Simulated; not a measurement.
# HoS2Na, PBE with spin-orbit coupling: a self-consistent calculation at fixed positions

Program: an electronic-structure code (development build), plane waves with its own PAW datasets. The cell matches entry 4030529 of the Crystallography Open Database, at 0.987 times its volume per atom.

## Input

Lengths are in Å, energies in eV and positions fractional. Keys for the starting density, mixing and convergence are left out.

```yaml
crystal:
  lattice:
    - [1.96828, 3.409159, 0.0]
    - [-1.96828, 3.409159, 0.0]
    - [0.0, -2.27277, 6.582538]
  atoms:
    - { symbol: Ho, position: [0.0, 0.0, 0.0], spin: 4, spin_axis: [0.77554, 0.279, -0.56631] }
    - { symbol: S, position: [0.25749, 0.25749, 0.77247] }
    - { symbol: S, position: [0.74251, 0.74251, 0.22753] }
    - { symbol: Na, position: [0.5, 0.5, 0.5] }
kpoints:
  mp_grid: { grid: [5, 5, 3], shift: [0.5, 0.5, 0.5] }
magnetization:
  noncollinear: true
  spin_orbit: true
scf:
  occupations: { method: gaussian, width: 0.2329 }
hamiltonian:
  pseudopotentials: { kind: paw_fr }
  xc: pbe
basis:
  ecutwfc: 420
```

## Result

- Free energy: -14630.0929 eV per cell, -3657.5232 eV per atom (its zero depends on the PAW datasets)
- Energy extrapolated to zero smearing: -14630.0905 eV per cell
- Valence electrons: 42
- k-points at the start of the run: 38
- Spin: spinor wavefunctions
- Total spin moment of the cell: about (-3.0, 2.0, -0.9) μB

Electrons near each atom are the smooth valence density's integral over a sphere (radii in Å: Ho 1.40, S 1.32, Na 1.40). The spheres may overlap, only waves up to 11 Å⁻¹ are summed, and the values aren't ionic charges. The spin moments are the program's own, under a smooth weight round each atom that overlaps its neighbours', so an atom can show some of a neighbour's spin and they needn't add up to the total.

| Atom | Electrons | Spin moment (x, y, z), μB |
|---|---|---|
| Ho 1 | 18.82 | -2.81, 1.91, -0.84 |
| S 2 | 5.41 | -0.04, 0.02, -0.01 |
| S 3 | 5.41 | -0.04, 0.02, -0.01 |
| Na 4 | 8.27 | 0.00, 0.00, 0.00 |

Long-wave Fourier components of the smooth valence density, as its integral over the cell times exp(-iG·r), in electrons:

| h k l | d, Å | Re | Im |
|---|---|---|---|
| 0 0 1 | 6.582 | 11.9 | 0.00 |
| 1 0 0 | 3.360 | 7.16 | 0.00 |
| 0 1 0 | 3.360 | 7.16 | 0.00 |
| 1 1 -1 | 3.360 | 7.16 | 0.00 |
| 0 0 2 | 3.291 | 15.2 | 0.00 |
| 1 0 -1 | 3.223 | 14.9 | 0.00 |
| 0 1 -1 | 3.223 | 14.9 | 0.00 |
| 1 1 0 | 3.223 | 14.9 | 0.00 |
| 0 1 1 | 2.805 | 23.9 | 0.00 |
| 1 0 1 | 2.805 | 23.9 | 0.00 |
| 1 1 -2 | 2.805 | 23.9 | 0.00 |
| 1 1 1 | 2.581 | 4.82 | 0.00 |
| 0 1 -2 | 2.581 | 4.83 | 0.00 |
| 1 0 -2 | 2.581 | 4.82 | 0.00 |

This state isn't known to be the ground state. An open f shell has many self-consistent states, and a run often ends in a higher one.
